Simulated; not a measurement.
# Cs2N2O6, PBE: a self-consistent calculation at fixed positions

Program: an electronic-structure code (development build), plane waves with its own PAW datasets. The cell is strained, with displaced atoms. It was generated, and needn't be a real material.

## Input

Lengths are in Å, energies in eV and positions fractional. Keys for the starting density, mixing and convergence are left out.

```yaml
crystal:
  lattice:
    - [5.709718, -0.009715, 0.078575]
    - [-0.00856, 5.087217, 0.022713]
    - [0.067012, 0.021985, 4.876044]
  atoms:
    - { symbol: Cs, position: [0.991811, 0.48988, 0.591982] }
    - { symbol: Cs, position: [0.513945, 0.007284, 0.389547] }
    - { symbol: "N", position: [0.003056, 0.008017, 0.993171] }
    - { symbol: "N", position: [0.500869, 0.487632, 0.007092] }
    - { symbol: O, position: [0.185011, 0.006002, 0.873412] }
    - { symbol: O, position: [0.823016, 0.99826, 0.878589] }
    - { symbol: O, position: [0.675222, 0.503067, 0.118774] }
    - { symbol: O, position: [0.324528, 0.489595, 0.136307] }
    - { symbol: O, position: [0.01391, 6.0e-05, 0.234637] }
    - { symbol: O, position: [0.499425, 0.501554, 0.756877] }
kpoints:
  mp_grid: { grid: [3, 4, 4], shift: [0.0, 0.5, 0.5] }
magnetization:
  spin_polarized: false
scf:
  occupations: { method: fermi_dirac }
  lower_state_search: "off"
hamiltonian:
  pseudopotentials: { kind: paw }
  xc: pbe
basis:
  ecutwfc: 420
```

## Result

- Free energy: -15506.5381 eV per cell, -1550.6538 eV per atom (its zero depends on the PAW datasets)
- Energy extrapolated to zero smearing: -15506.5381 eV per cell
- Valence electrons: 64
- k-points at the start of the run: 24
- Spin: not polarised

Electrons near each atom are the smooth valence density's integral over a sphere (radii in Å: Cs 1.40, N 1.02, O 0.95). The spheres may overlap, only waves up to 11 Å⁻¹ are summed, and the values aren't ionic charges.

| Atom | Electrons |
|---|---|
| Cs 1 | 6.75 |
| Cs 2 | 6.75 |
| N 3 | 7.65 |
| N 4 | 7.65 |
| O 5 | 6.20 |
| O 6 | 6.18 |
| O 7 | 6.28 |
| O 8 | 6.22 |
| O 9 | 6.20 |
| O 10 | 6.10 |

Long-wave Fourier components of the smooth valence density, as the integral over the cell of the density times exp(-iG·r), in electrons:

| h k l | d, Å | Re | Im |
|---|---|---|---|
| 1 0 0 | 5.708 | -0.37 | 0.18 |
| 0 1 0 | 5.087 | 0.02 | -1.51 |
| 0 0 1 | 4.875 | 14.4 | -0.66 |
| 1 -1 0 | 3.804 | 17.4 | -0.47 |
| 1 1 0 | 3.791 | 16.2 | -0.44 |
| 1 0 1 | 3.758 | -0.64 | 1.49 |
| 1 0 -1 | 3.657 | 0.26 | -1.73 |
| 0 1 1 | 3.535 | 0.58 | -0.70 |
| 0 1 -1 | 3.504 | 0.81 | 0.07 |
| 1 1 1 | 3.030 | 17.0 | -0.16 |
| 1 -1 1 | 3.016 | 17.0 | -0.69 |
| 1 -1 -1 | 2.982 | 16.8 | -0.57 |
| 1 1 -1 | 2.957 | 15.2 | -0.46 |
| 2 0 0 | 2.854 | 8.43 | -0.76 |

This state isn't known to be the ground state.
